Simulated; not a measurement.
# Li2P2H4O4, PBEsol: a self-consistent calculation at fixed positions

Program: an electronic-structure code (development build), plane waves with its own PAW datasets. The cell is disordered. It was generated, and needn't be a real material.

## Input

Lengths are in Å, energies in eV and positions fractional. Keys for the starting density, mixing and convergence are left out.

```yaml
crystal:
  lattice:
    - [4.75658, 0.141191, -0.314916]
    - [1.176719, 5.538097, -0.803877]
    - [-0.360297, -0.884417, 6.727973]
  atoms:
    - { symbol: Li, position: [0.038543, 0.86955, 0.956264] }
    - { symbol: Li, position: [0.484888, 0.111283, 0.294533] }
    - { symbol: P, position: [0.56591, 0.202097, 0.757192] }
    - { symbol: P, position: [0.948538, 0.671259, 0.487831] }
    - { symbol: H, position: [0.792969, 0.700774, 0.162751] }
    - { symbol: H, position: [0.415211, 0.539938, 0.602305] }
    - { symbol: H, position: [0.991019, 0.136458, 0.516269] }
    - { symbol: H, position: [0.293686, 0.911185, 0.679944] }
    - { symbol: O, position: [0.782729, 0.355345, 0.123275] }
    - { symbol: O, position: [0.588406, 0.653794, 0.875746] }
    - { symbol: O, position: [0.434659, 0.605145, 0.326626] }
    - { symbol: O, position: [0.020858, 0.379699, 0.778655] }
kpoints:
  mp_grid: { grid: [4, 4, 3], shift: [0.0, 0.0, 0.0] }
magnetization:
  spin_polarized: false
scf:
  occupations: { method: fermi_dirac }
  lower_state_search: "off"
hamiltonian:
  pseudopotentials: { kind: paw }
  xc: pbesol
basis:
  ecutwfc: 420
```

## Result

- Free energy: -4171.3080 eV per cell, -347.6090 eV per atom (its zero depends on the PAW datasets)
- Energy extrapolated to zero smearing: -4171.1779 eV per cell
- Valence electrons: 44
- k-points at the start of the run: 26
- Spin: not polarised

Electrons near each atom are the smooth valence density's integral over a sphere (radii in Å: Li 1.40, P 1.39, H 0.66, O 0.95). The spheres may overlap, only waves up to 11 Å⁻¹ are summed, and the values aren't ionic charges.

| Atom | Electrons |
|---|---|
| Li 1 | 2.26 |
| Li 2 | 2.22 |
| P 3 | 3.66 |
| P 4 | 3.66 |
| H 5 | 0.41 |
| H 6 | 0.39 |
| H 7 | 0.40 |
| H 8 | 0.44 |
| O 9 | 5.21 |
| O 10 | 5.25 |
| O 11 | 5.22 |
| O 12 | 5.21 |

Long-wave Fourier components of the smooth valence density, as its integral over the cell times exp(-iG·r), in electrons:

| h k l | d, Å | Re | Im |
|---|---|---|---|
| 0 0 1 | 6.520 | 2.99 | 3.16 |
| 0 1 0 | 5.362 | -12.0 | 0.61 |
| 0 1 -1 | 4.786 | -3.22 | -2.84 |
| 1 0 0 | 4.618 | -2.86 | 6.35 |
| 1 1 0 | 3.955 | 3.44 | -7.47 |
| 1 0 -1 | 3.878 | -0.24 | 1.25 |
| 1 1 -1 | 3.810 | 0.19 | 0.37 |
| 0 1 1 | 3.702 | -0.06 | -1.52 |
| 1 0 1 | 3.668 | 1.65 | 10.4 |
| 0 0 2 | 3.260 | -6.68 | 6.08 |
| 1 -1 0 | 3.172 | -1.68 | 1.71 |
| 0 1 -2 | 3.169 | 11.5 | 7.98 |
| 1 1 1 | 3.071 | 3.47 | -11.6 |
| 1 -1 1 | 2.985 | -2.59 | -0.61 |

This state isn't known to be the ground state.
